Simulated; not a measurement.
# Mn2GaSnO6, PBE: a self-consistent calculation at fixed positions

Program: an electronic-structure code (development build), plane waves with its own PAW datasets. The cell is a crystal's, with a point defect. It was generated, and needn't be a real material.

## Input

Lengths are in Å, energies in eV and positions fractional. Keys for the starting density, mixing and convergence are left out.

```yaml
crystal:
  lattice:
    - [0.086275, -2.968071, 4.221248]
    - [2.361582, -1.670192, -4.169318]
    - [3.211998, 1.646991, 4.265457]
  atoms:
    - { symbol: Mn, position: [0.595276, 0.255339, 0.090982] }
    - { symbol: Mn, position: [0.402925, 0.66552, 0.920875] }
    - { symbol: Ga, position: [0.842033, 0.145997, 0.442203] }
    - { symbol: Sn, position: [0.12676, 0.81195, 0.562385] }
    - { symbol: O, position: [0.000165, 0.569663, 0.752215] }
    - { symbol: O, position: [0.399124, 0.206473, 0.758476] }
    - { symbol: O, position: [0.75462, 0.960297, 0.734021] }
    - { symbol: O, position: [0.951079, 0.415333, 0.229841] }
    - { symbol: O, position: [0.56503, 0.763333, 0.216158] }
    - { symbol: O, position: [0.207946, 0.06189, 0.262733] }
kpoints:
  mp_grid: { grid: [4, 4, 4], shift: [0.5, 0.0, 0.5] }
magnetization:
  spin_polarized: true
  magnetic_field: -45.43
scf:
  occupations: { method: gaussian, width: 0.0587 }
hamiltonian:
  pseudopotentials: { kind: paw }
  xc: pbe
basis:
  ecutwfc: 420
```

## Result

- Free energy: -21006.6676 eV per cell, -2100.6668 eV per atom (its zero depends on the PAW datasets)
- Energy extrapolated to zero smearing: -21006.6586 eV per cell
- Valence electrons: 93
- k-points at the start of the run: 32
- Spin: collinear
- Total spin moment of the cell: about -0.1 μB

Electrons near each atom are the smooth valence density's integral over a sphere (radii in Å: Mn 1.40, Ga 1.40, Sn 1.40, O 0.95). The spheres may overlap, only waves up to 11 Å⁻¹ are summed, and the values aren't ionic charges. The spin moments are the program's own, from other spheres that don't overlap.

| Atom | Electrons | Spin moment, μB |
|---|---|---|
| Mn 1 | 14.98 | 3.11 |
| Mn 2 | 14.57 | -3.42 |
| Ga 3 | 12.87 | 0.00 |
| Sn 4 | 13.41 | 0.00 |
| O 5 | 5.90 | 0.00 |
| O 6 | 5.71 | -0.03 |
| O 7 | 5.82 | -0.01 |
| O 8 | 5.72 | 0.04 |
| O 9 | 5.68 | 0.00 |
| O 10 | 5.82 | 0.03 |

Long-wave Fourier components of the smooth valence density, as its integral over the cell times exp(-iG·r), in electrons:

| h k l | d, Å | Re | Im |
|---|---|---|---|
| 0 0 1 | 4.716 | 2.80 | -0.41 |
| 1 0 0 | 4.309 | -4.33 | 2.04 |
| 0 1 0 | 4.256 | 6.19 | -1.53 |
| 1 -1 1 | 4.213 | -0.14 | 3.67 |
| 1 0 1 | 3.843 | -19.5 | -0.69 |
| 0 1 -1 | 3.780 | -0.55 | 1.39 |
| 1 -1 0 | 3.709 | -15.7 | 2.28 |
| 1 -1 2 | 2.774 | -27.7 | 8.64 |
| 1 0 -1 | 2.774 | -31.1 | -2.31 |
| 0 1 1 | 2.770 | -26.0 | -2.60 |
| 1 1 0 | 2.622 | 16.0 | 4.55 |
| 2 -1 1 | 2.578 | 24.3 | -6.52 |
| 1 -2 1 | 2.537 | 16.4 | -12.4 |
| 1 0 2 | 2.415 | 0.82 | 1.17 |

This state isn't known to be the ground state.
